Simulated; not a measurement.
# Ba2Te2, r2SCAN: a self-consistent calculation at fixed positions

Program: an electronic-structure code (development build), plane waves with its own PAW datasets. The cell is a known structure type with other elements put in, at an estimated volume, with no exact symmetry. It was generated, and needn't be a real material.

## Input

Lengths are in Å, energies in eV and positions fractional. Keys for the starting density, mixing and convergence are left out.

```yaml
crystal:
  lattice:
    - [-3.34301876, 6.7177748, 3.39679266]
    - [3.32094529, 0.00276279, 3.3691926]
    - [3.29910189, 3.32462537, 0.0246062]
  atoms:
    - { symbol: Ba, position: [0.00582, 0.011825, 0.98744] }
    - { symbol: Ba, position: [0.497862, 0.488951, 0.997282] }
    - { symbol: Te, position: [0.247749, 0.749935, 0.490544] }
    - { symbol: Te, position: [0.758574, 0.269222, 0.500493] }
kpoints:
  mp_grid: { grid: [3, 5, 5], shift: [0.0, 0.5, 0.0] }
magnetization:
  spin_polarized: false
scf:
  occupations: { method: fermi_dirac }
  lower_state_search: "off"
hamiltonian:
  pseudopotentials: { kind: paw }
  xc: r2scan
basis:
  ecutwfc: 500
```

## Result

- Free energy: -25926.4462 eV per cell, -6481.6116 eV per atom (its zero depends on the PAW datasets)
- Energy extrapolated to zero smearing: -25926.4462 eV per cell
- Valence electrons: 52
- k-points at the start of the run: 38
- Spin: not polarised

Electrons near each atom are the smooth valence density's integral over a sphere (radii in Å: Ba 1.40, Te 1.40). The spheres may overlap, only waves up to 11 Å⁻¹ are summed, and the values aren't ionic charges.

| Atom | Electrons |
|---|---|
| Ba 1 | 7.41 |
| Ba 2 | 7.39 |
| Te 3 | 14.32 |
| Te 4 | 14.30 |

Long-wave Fourier components of the smooth valence density, as its integral over the cell times exp(-iG·r), in electrons:

| h k l | d, Å | Re | Im |
|---|---|---|---|
| 1 0 0 | 7.760 | 1.01 | -0.41 |
| 0 1 0 | 4.043 | -1.43 | -0.66 |
| 1 0 1 | 4.004 | -1.54 | 0.05 |
| 0 1 1 | 4.003 | 2.19 | -0.50 |
| 2 0 0 | 3.880 | -13.0 | 0.68 |
| 1 1 1 | 3.862 | -12.8 | 1.52 |
| 1 -1 0 | 3.859 | -13.0 | -1.02 |
| 0 0 1 | 3.825 | -12.9 | -0.17 |
| 1 1 0 | 3.364 | 28.9 | -1.78 |
| 2 0 1 | 3.341 | 28.8 | -0.04 |
| 1 -1 -1 | 3.315 | 28.6 | -0.20 |
| 2 1 1 | 3.088 | -3.05 | -0.44 |
| 2 -1 0 | 3.066 | -0.13 | 0.16 |
| 1 0 -1 | 3.049 | -0.07 | -0.39 |

This state isn't known to be the ground state.
